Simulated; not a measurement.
# Pd9Zn2Se2, PBE: a self-consistent calculation at fixed positions

Program: an electronic-structure code (development build), plane waves with its own PAW datasets. The cell is a crystal's, with a point defect. It was generated, and needn't be a real material.

## Input

Lengths are in Å, energies in eV and positions fractional. Keys for the starting density, mixing and convergence are left out.

```yaml
crystal:
  lattice:
    - [8.035818, 0.125204, -0.08671]
    - [0.062602, 4.029992, 0.008193]
    - [3.941762, 0.076991, 6.820277]
  atoms:
    - { symbol: Pd, position: [0.391758, 0.982981, 0.703188] }
    - { symbol: Pd, position: [0.892762, 0.994547, 0.715061] }
    - { symbol: Pd, position: [0.126037, 0.486267, 0.739186] }
    - { symbol: Pd, position: [0.634661, 0.507996, 0.716062] }
    - { symbol: Pd, position: [0.114913, 0.991857, 0.275751] }
    - { symbol: Pd, position: [0.62359, 0.024089, 0.273985] }
    - { symbol: Pd, position: [0.336387, 0.515589, 0.283151] }
    - { symbol: Pd, position: [0.855173, 0.497029, 0.266104] }
    - { symbol: Pd, position: [0.493531, 0.007151, 0.011603] }
    - { symbol: Zn, position: [0.250063, 0.454886, 0.000443] }
    - { symbol: Zn, position: [0.755085, 0.486905, 0.991354] }
    - { symbol: Se, position: [0.244299, 0.006232, 0.486563] }
    - { symbol: Se, position: [0.755541, 0.002344, 0.502975] }
kpoints:
  mp_grid: { grid: [3, 5, 3], shift: [0.0, 0.5, 0.5] }
magnetization:
  spin_polarized: false
scf:
  occupations: { method: fermi_dirac }
  lower_state_search: "off"
hamiltonian:
  pseudopotentials: { kind: paw }
  xc: pbe
basis:
  ecutwfc: 420
```

## Result

- Free energy: -80334.2486 eV per cell, -6179.5576 eV per atom (its zero depends on the PAW datasets)
- Energy extrapolated to zero smearing: -80334.1617 eV per cell
- Valence electrons: 218
- k-points at the start of the run: 23
- Spin: not polarised

Electrons near each atom are the smooth valence density's integral over a sphere (radii in Å: Pd 1.40, Zn 1.40, Se 1.40). The spheres may overlap, only waves up to 11 Å⁻¹ are summed, and the values aren't ionic charges.

| Atom | Electrons |
|---|---|
| Pd 1 | 17.30 |
| Pd 2 | 17.35 |
| Pd 3 | 17.24 |
| Pd 4 | 17.35 |
| Pd 5 | 17.45 |
| Pd 6 | 17.31 |
| Pd 7 | 17.44 |
| Pd 8 | 17.27 |
| Pd 9 | 17.29 |
| Zn 10 | 11.21 |
| Zn 11 | 11.20 |
| Se 12 | 15.44 |
| Se 13 | 15.42 |

Long-wave Fourier components of the smooth valence density, as its integral over the cell times exp(-iG·r), in electrons:

| h k l | d, Å | Re | Im |
|---|---|---|---|
| 1 0 0 | 6.999 | -12.2 | -0.59 |
| 1 0 1 | 6.866 | -16.9 | -0.11 |
| 0 0 1 | 6.862 | -13.7 | -2.25 |
| 0 1 0 | 4.029 | 20.0 | -3.64 |
| 2 0 1 | 4.016 | 19.0 | 10.3 |
| 1 0 -1 | 4.013 | -9.55 | -0.18 |
| 1 0 2 | 3.938 | -11.0 | 3.99 |
| 1 1 0 | 3.530 | -13.3 | -0.46 |
| 1 1 1 | 3.519 | -13.9 | -1.56 |
| 2 0 0 | 3.500 | -32.2 | -0.68 |
| 0 1 1 | 3.481 | -32.8 | -6.51 |
| 0 1 -1 | 3.467 | -29.5 | -1.18 |
| 1 -1 0 | 3.455 | -13.7 | 0.19 |
| 2 0 2 | 3.433 | -18.4 | -2.88 |

This state isn't known to be the ground state.
